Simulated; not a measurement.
# Cs2La2Zn2F6, PBEsol: a self-consistent calculation at fixed positions

Program: an electronic-structure code (development build), plane waves with its own PAW datasets. The cell is a known structure type with other elements put in, at an estimated volume, with no exact symmetry. It was generated, and needn't be a real material.

## Input

Lengths are in Å, energies in eV and positions fractional. Keys for the starting density, mixing and convergence are left out.

```yaml
crystal:
  lattice:
    - [3.94253039, 0.0057177, 0.01478282]
    - [1.96079171, -7.2849894, -0.00718391]
    - [-0.03938364, -0.02119659, -10.73530037]
  atoms:
    - { symbol: Cs, position: [0.783575, 0.531903, 0.72034] }
    - { symbol: Cs, position: [0.251187, 0.444878, 0.238496] }
    - { symbol: La, position: [0.994123, 0.978421, 0.008718] }
    - { symbol: La, position: [0.984053, 0.023625, 0.491676] }
    - { symbol: Zn, position: [0.418191, 0.145629, 0.744382] }
    - { symbol: Zn, position: [0.512079, 0.928328, 0.226716] }
    - { symbol: F, position: [0.352383, 0.290682, 0.945531] }
    - { symbol: F, position: [0.628407, 0.755446, 0.440464] }
    - { symbol: F, position: [0.634402, 0.776234, 0.030403] }
    - { symbol: F, position: [0.372776, 0.251626, 0.551337] }
    - { symbol: F, position: [0.016863, 0.913699, 0.745378] }
    - { symbol: F, position: [0.933035, 0.097563, 0.221214] }
kpoints:
  mp_grid: { grid: [5, 3, 2], shift: [0.5, 0.0, 0.0] }
magnetization:
  spin_polarized: false
scf:
  occupations: { method: fermi_dirac }
  lower_state_search: "off"
hamiltonian:
  pseudopotentials: { kind: paw }
  xc: pbesol
basis:
  ecutwfc: 420
```

## Result

- Free energy: -34865.9668 eV per cell, -2905.4972 eV per atom (its zero depends on the PAW datasets)
- Energy extrapolated to zero smearing: -34865.8182 eV per cell
- Valence electrons: 106
- k-points at the start of the run: 16
- Spin: not polarised

Electrons near each atom are the smooth valence density's integral over a sphere (radii in Å: Cs 1.40, La 1.40, Zn 1.40, F 0.96). The spheres may overlap, only waves up to 11 Å⁻¹ are summed, and the values aren't ionic charges.

| Atom | Electrons |
|---|---|
| Cs 1 | 6.68 |
| Cs 2 | 6.68 |
| La 3 | 8.15 |
| La 4 | 8.08 |
| Zn 5 | 11.03 |
| Zn 6 | 11.11 |
| F 7 | 6.60 |
| F 8 | 6.61 |
| F 9 | 6.67 |
| F 10 | 6.65 |
| F 11 | 6.62 |
| F 12 | 6.66 |

Long-wave Fourier components of the smooth valence density, as its integral over the cell times exp(-iG·r), in electrons:

| h k l | d, Å | Re | Im |
|---|---|---|---|
| 0 0 1 | 10.735 | 1.73 | -0.27 |
| 0 1 0 | 7.288 | 31.7 | -5.39 |
| 0 1 1 | 6.041 | 12.7 | -2.22 |
| 0 1 -1 | 6.019 | -8.58 | 7.06 |
| 0 0 2 | 5.367 | -8.85 | -7.33 |
| 0 1 2 | 4.330 | -5.17 | 1.15 |
| 0 1 -2 | 4.314 | -1.32 | 8.99 |
| 1 0 0 | 3.808 | -10.6 | -1.81 |
| 1 1 0 | 3.803 | -16.4 | 4.21 |
| 0 2 0 | 3.644 | 2.54 | 4.26 |
| 1 0 -1 | 3.599 | -5.42 | -2.59 |
| 1 1 -1 | 3.592 | 7.79 | 3.31 |
| 1 0 1 | 3.580 | 5.81 | 1.08 |
| 0 0 3 | 3.578 | -2.09 | -1.58 |

This state isn't known to be the ground state.
